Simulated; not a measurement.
# YbSbO6Ba2In3B, a composed functional: a self-consistent calculation at fixed positions

Program: an electronic-structure code (development build), plane waves with its own PAW datasets. The cell is a stack of two films. It was generated, and needn't be a real material.

## Input

Lengths are in Å, energies in eV and positions fractional. Keys for the starting density, mixing and convergence are left out.

```yaml
crystal:
  lattice:
    - [5.830129, 0.006342, 0.006399]
    - [-2.909572, 5.069946, 0.014144]
    - [0.008706, 0.027247, 7.953003]
  atoms:
    - { symbol: Yb, position: [0.789618, 0.440053, 0.232843] }
    - { symbol: Sb, position: [0.153523, 0.124948, 0.531024] }
    - { symbol: O, position: [0.41743, 0.238653, 0.393087] }
    - { symbol: O, position: [0.604596, 0.082453, 0.06906] }
    - { symbol: O, position: [0.130273, 0.62718, 0.066194] }
    - { symbol: O, position: [0.987733, 0.80958, 0.375042] }
    - { symbol: O, position: [0.597167, 0.596997, 0.066755] }
    - { symbol: O, position: [0.957835, 0.280555, 0.376092] }
    - { symbol: Ba, position: [0.126951, 0.120171, 0.078549] }
    - { symbol: Ba, position: [0.467158, 0.788018, 0.383087] }
    - { symbol: In, position: [0.667899, 0.805688, 0.813649] }
    - { symbol: In, position: [0.682618, 0.296661, 0.790667] }
    - { symbol: In, position: [0.170195, 0.819238, 0.799426] }
    - { symbol: B, position: [0.178122, 0.312011, 0.825215] }
kpoints:
  mp_grid: { grid: [4, 4, 3], shift: [0.0, 0.0, 0.5] }
magnetization:
  spin_polarized: false
scf:
  occupations: { method: fermi_dirac }
  lower_state_search: "off"
hamiltonian:
  pseudopotentials: { kind: paw }
  xc:
    exchange: { pbe: { weight: 1.0, kappa: 0.641, mu: 0.1087 } }
    correlation: pbesol
basis:
  ecutwfc: 420
```

## Result

- Free energy: -51778.9809 eV per cell, -3698.4986 eV per atom (its zero depends on the PAW datasets)
- Energy extrapolated to zero smearing: -51778.8197 eV per cell
- Valence electrons: 137
- k-points at the start of the run: 26
- Spin: not polarised

Electrons near each atom are the smooth valence density's integral over a sphere (radii in Å: Yb 1.40, Sb 1.40, O 0.95, Ba 1.40, In 1.40, B 1.15). The spheres may overlap, only waves up to 11 Å⁻¹ are summed, and the values aren't ionic charges.

| Atom | Electrons |
|---|---|
| Yb 1 | 22.50 |
| Sb 2 | 13.94 |
| O 3 | 5.86 |
| O 4 | 5.51 |
| O 5 | 5.50 |
| O 6 | 5.64 |
| O 7 | 5.53 |
| O 8 | 5.66 |
| Ba 9 | 7.57 |
| Ba 10 | 7.35 |
| In 11 | 11.51 |
| In 12 | 11.42 |
| In 13 | 11.59 |
| B 14 | 2.39 |

Long-wave Fourier components of the smooth valence density, as its integral over the cell times exp(-iG·r), in electrons:

| h k l | d, Å | Re | Im |
|---|---|---|---|
| 0 0 1 | 7.953 | 5.89 | -12.3 |
| 0 1 0 | 5.073 | -2.33 | -8.40 |
| 1 0 0 | 5.060 | 7.64 | 13.0 |
| 1 -1 0 | 5.050 | -5.34 | -22.8 |
| 0 1 1 | 4.290 | -21.1 | 31.3 |
| 1 0 1 | 4.279 | 4.41 | 6.11 |
| 1 -1 -1 | 4.266 | -3.00 | -7.33 |
| 0 1 -1 | 4.264 | 1.95 | -9.91 |
| 1 -1 1 | 4.260 | -21.3 | 8.04 |
| 1 0 -1 | 4.259 | -19.4 | 20.2 |
| 0 0 2 | 3.976 | -16.9 | 14.3 |
| 0 1 2 | 3.140 | 11.6 | 1.93 |
| 1 0 2 | 3.135 | -1.66 | -29.9 |
| 1 -1 -2 | 3.127 | 23.1 | 18.2 |

This state isn't known to be the ground state.
